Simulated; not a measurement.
# SnLi2Pd, PBE: a self-consistent calculation at fixed positions

Program: an electronic-structure code (development build), plane waves with its own PAW datasets. The cell is a known structure type with other elements put in, then strained and with its atoms displaced. It was generated, and needn't be a real material.

## Input

Lengths are in Å, energies in eV and positions fractional. Keys for the starting density, mixing and convergence are left out.

```yaml
crystal:
  lattice:
    - [0.009987, 3.074279, 3.199563]
    - [3.094213, 0.03239, 3.177159]
    - [3.052721, 3.010384, 0.073882]
  atoms:
    - { symbol: Sn, position: [0.991529, 0.0276, 0.983691] }
    - { symbol: Li, position: [0.524456, 0.448788, 0.518628] }
    - { symbol: Li, position: [0.285405, 0.259894, 0.225011] }
    - { symbol: Pd, position: [0.737528, 0.740534, 0.774976] }
kpoints:
  mp_grid: { grid: [5, 5, 5], shift: [0.5, 0.5, 0.5] }
magnetization:
  spin_polarized: false
scf:
  occupations: { method: fermi_dirac }
  lower_state_search: "off"
hamiltonian:
  pseudopotentials: { kind: paw }
  xc: pbe
basis:
  ecutwfc: 420
```

## Result

- Free energy: -13408.4039 eV per cell, -3352.1010 eV per atom (its zero depends on the PAW datasets)
- Energy extrapolated to zero smearing: -13408.3791 eV per cell
- Valence electrons: 38
- k-points at the start of the run: 63
- Spin: not polarised

Electrons near each atom are the smooth valence density's integral over a sphere (radii in Å: Sn 1.40, Li 1.40, Pd 1.40). The spheres may overlap, only waves up to 11 Å⁻¹ are summed, and the values aren't ionic charges.

| Atom | Electrons |
|---|---|
| Sn 1 | 12.49 |
| Li 2 | 3.02 |
| Li 3 | 3.03 |
| Pd 4 | 17.46 |

Long-wave Fourier components of the smooth valence density, as the integral over the cell of the density times exp(-iG·r), in electrons:

| h k l | d, Å | Re | Im |
|---|---|---|---|
| 1 1 1 | 3.600 | 7.33 | -11.4 |
| 1 0 0 | 3.587 | 5.78 | 12.0 |
| 0 1 0 | 3.552 | 6.28 | 8.78 |
| 0 0 1 | 3.489 | 9.46 | 12.0 |
| 1 1 0 | 3.150 | -3.49 | -1.81 |
| 0 1 1 | 3.068 | -3.54 | 0.78 |
| 1 0 1 | 3.025 | -3.64 | 1.82 |
| 2 1 1 | 2.217 | 17.4 | 0.02 |
| 1 2 1 | 2.216 | 17.3 | -0.51 |
| 1 0 -1 | 2.180 | 16.9 | 1.02 |
| 1 -1 0 | 2.166 | 16.7 | 0.49 |
| 0 1 -1 | 2.148 | 16.3 | 0.51 |
| 1 1 2 | 2.143 | 16.8 | -0.99 |
| 2 2 1 | 1.911 | 2.01 | 4.49 |

This state isn't known to be the ground state.
